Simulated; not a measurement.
# Cs4O8Li2V2, a composed functional: a self-consistent calculation at fixed positions

Program: an electronic-structure code (development build), plane waves with its own PAW datasets. The cell matches entry 1536671 of the Crystallography Open Database, at 1.032 times its volume per atom.

## Input

Lengths are in Å, energies in eV and positions fractional. Keys for the starting density, mixing and convergence are left out.

```yaml
crystal:
  lattice:
    - [3.08496454, 6.17801415, 0.0]
    - [3.08496454, -6.17801415, 0.0]
    - [0.0, 0.0, -8.24173163]
  atoms:
    - { symbol: Cs, position: [0.3936, 0.6064, 0.0489] }
    - { symbol: Cs, position: [0.6064, 0.3936, 0.5489] }
    - { symbol: O, position: [0.3626, 0.6374, 0.4132] }
    - { symbol: O, position: [0.6374, 0.3626, 0.9132] }
    - { symbol: O, position: [0.1024, 0.4254, 0.7118] }
    - { symbol: O, position: [0.8976, 0.5746, 0.2118] }
    - { symbol: O, position: [0.5746, 0.8976, 0.7118] }
    - { symbol: O, position: [0.4254, 0.1024, 0.2118] }
    - { symbol: Li, position: [0.8011, 0.1989, 0.8191] }
    - { symbol: Li, position: [0.1989, 0.8011, 0.3191] }
    - { symbol: Cs, position: [0.9317, 0.0683, 0.4074] }
    - { symbol: Cs, position: [0.0683, 0.9317, 0.9074] }
    - { symbol: O, position: [0.1617, 0.8383, 0.5609] }
    - { symbol: O, position: [0.8383, 0.1617, 0.0609] }
    - { symbol: V, position: [0.302, 0.698, 0.6059] }
    - { symbol: V, position: [0.698, 0.302, 0.1059] }
kpoints:
  mp_grid: { grid: [3, 3, 3], shift: [0.0, 0.0, 0.0] }
magnetization:
  spin_polarized: false
scf:
  occupations: { method: fermi_dirac }
  lower_state_search: "off"
hamiltonian:
  pseudopotentials: { kind: paw }
  xc: { exchange: { rpbe: 0.25, slater: 0.75 }, correlation: pbesol }
basis:
  ecutwfc: 420
```

## Result

- Free energy: -32618.5446 eV per cell, -2038.6590 eV per atom (its zero depends on the PAW datasets)
- Energy extrapolated to zero smearing: -32618.5446 eV per cell
- Valence electrons: 116
- k-points at the start of the run: 8
- Spin: not polarised

Electrons near each atom are the smooth valence density's integral over a sphere (radii in Å: Cs 1.40, O 0.95, Li 1.40, V 1.40). The spheres may overlap, only waves up to 11 Å⁻¹ are summed, and the values aren't ionic charges.

| Atom | Electrons |
|---|---|
| Cs 1 | 6.67 |
| Cs 2 | 6.67 |
| O 3 | 5.60 |
| O 4 | 5.60 |
| O 5 | 5.61 |
| O 6 | 5.61 |
| O 7 | 5.61 |
| O 8 | 5.61 |
| Li 9 | 3.54 |
| Li 10 | 3.54 |
| Cs 11 | 6.67 |
| Cs 12 | 6.67 |
| O 13 | 5.60 |
| O 14 | 5.60 |
| V 15 | 14.28 |
| V 16 | 14.28 |

Long-wave Fourier components of the smooth valence density, as its integral over the cell times exp(-iG·r), in electrons:

| h k l | d, Å | Re | Im |
|---|---|---|---|
| 1 -1 0 | 6.178 | -27.2 | 0.00 |
| 0 1 0 | 5.520 | -6.38 | 0.00 |
| 1 0 0 | 5.520 | -6.38 | 0.00 |
| 1 -1 1 | 4.943 | -12.2 | -10.4 |
| 1 -1 -1 | 4.943 | 12.2 | -10.4 |
| 0 1 1 | 4.586 | -9.22 | -23.0 |
| 0 1 -1 | 4.586 | 9.22 | -23.0 |
| 1 0 1 | 4.586 | 9.22 | 23.0 |
| 1 0 -1 | 4.586 | -9.22 | 23.0 |
| 0 0 2 | 4.121 | 7.37 | -20.1 |
| 1 -1 2 | 3.428 | 5.98 | 20.5 |
| 1 -1 -2 | 3.428 | 5.98 | -20.5 |
| 1 -2 0 | 3.426 | 17.0 | 0.00 |
| 2 -1 0 | 3.426 | 17.0 | 0.00 |

This state isn't known to be the ground state.
